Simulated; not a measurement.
# Sb4Lu2Tm2, PBE: a self-consistent calculation at fixed positions

Program: an electronic-structure code (development build), plane waves with its own PAW datasets. The cell is a known structure type with other elements put in, then strained and with its atoms displaced. It was generated, and needn't be a real material.

## Input

Lengths are in Å, energies in eV and positions fractional. Keys for the starting density, mixing and convergence are left out.

```yaml
crystal:
  lattice:
    - [4.382185, 0.021146, -0.062426]
    - [0.021146, 4.426709, -0.043788]
    - [-0.153371, -0.107581, 10.895287]
  atoms:
    - { symbol: Sb, position: [0.738266, 0.274121, 0.000832] }
    - { symbol: Sb, position: [0.268959, 0.735438, 0.992395] }
    - { symbol: Lu, position: [0.755287, 0.235416, 0.504459] }
    - { symbol: Lu, position: [0.244185, 0.7785, 0.494746] }
    - { symbol: Sb, position: [0.255021, 0.218915, 0.665358] }
    - { symbol: Sb, position: [0.757086, 0.737296, 0.327687] }
    - { symbol: Tm, position: [0.264102, 0.260087, 0.234181] }
    - { symbol: Tm, position: [0.749426, 0.757121, 0.774335] }
kpoints:
  mp_grid: { grid: [4, 4, 2], shift: [0.0, 0.5, 0.0] }
magnetization:
  spin_polarized: false
scf:
  occupations: { method: fermi_dirac }
  lower_state_search: "off"
hamiltonian:
  pseudopotentials: { kind: paw }
  xc: pbe
basis:
  ecutwfc: 420
```

## Result

- Free energy: -81230.0006 eV per cell, -10153.7501 eV per atom (its zero depends on the PAW datasets)
- Energy extrapolated to zero smearing: -81229.5673 eV per cell
- Valence electrons: 156
- k-points at the start of the run: 16
- Spin: not polarised

Electrons near each atom are the smooth valence density's integral over a sphere (radii in Å: Sb 1.40, Lu 1.40, Tm 1.40). The spheres may overlap, only waves up to 11 Å⁻¹ are summed, and the values aren't ionic charges.

| Atom | Electrons |
|---|---|
| Sb 1 | 13.09 |
| Sb 2 | 13.10 |
| Lu 3 | 23.17 |
| Lu 4 | 23.21 |
| Sb 5 | 13.43 |
| Sb 6 | 13.39 |
| Tm 7 | 20.83 |
| Tm 8 | 20.84 |

Long-wave Fourier components of the smooth valence density, as its integral over the cell times exp(-iG·r), in electrons:

| h k l | d, Å | Re | Im |
|---|---|---|---|
| 0 0 1 | 10.890 | -28.0 | 0.03 |
| 0 0 2 | 5.445 | 16.8 | 2.78 |
| 0 1 0 | 4.426 | 3.76 | 0.06 |
| 1 0 0 | 4.381 | -2.34 | 0.11 |
| 0 1 -1 | 4.128 | 7.71 | -2.90 |
| 1 0 -1 | 4.104 | 13.8 | 0.73 |
| 0 1 1 | 4.073 | -25.2 | 6.11 |
| 1 0 1 | 4.025 | -21.2 | 2.21 |
| 0 0 3 | 3.630 | -9.91 | 3.39 |
| 0 1 -2 | 3.468 | 31.0 | 1.31 |
| 1 0 -2 | 3.461 | 22.9 | -1.08 |
| 0 1 2 | 3.402 | -25.7 | -2.44 |
| 1 0 2 | 3.367 | -20.7 | 0.57 |
| 1 1 0 | 3.128 | 2.88 | -1.16 |

This state isn't known to be the ground state.
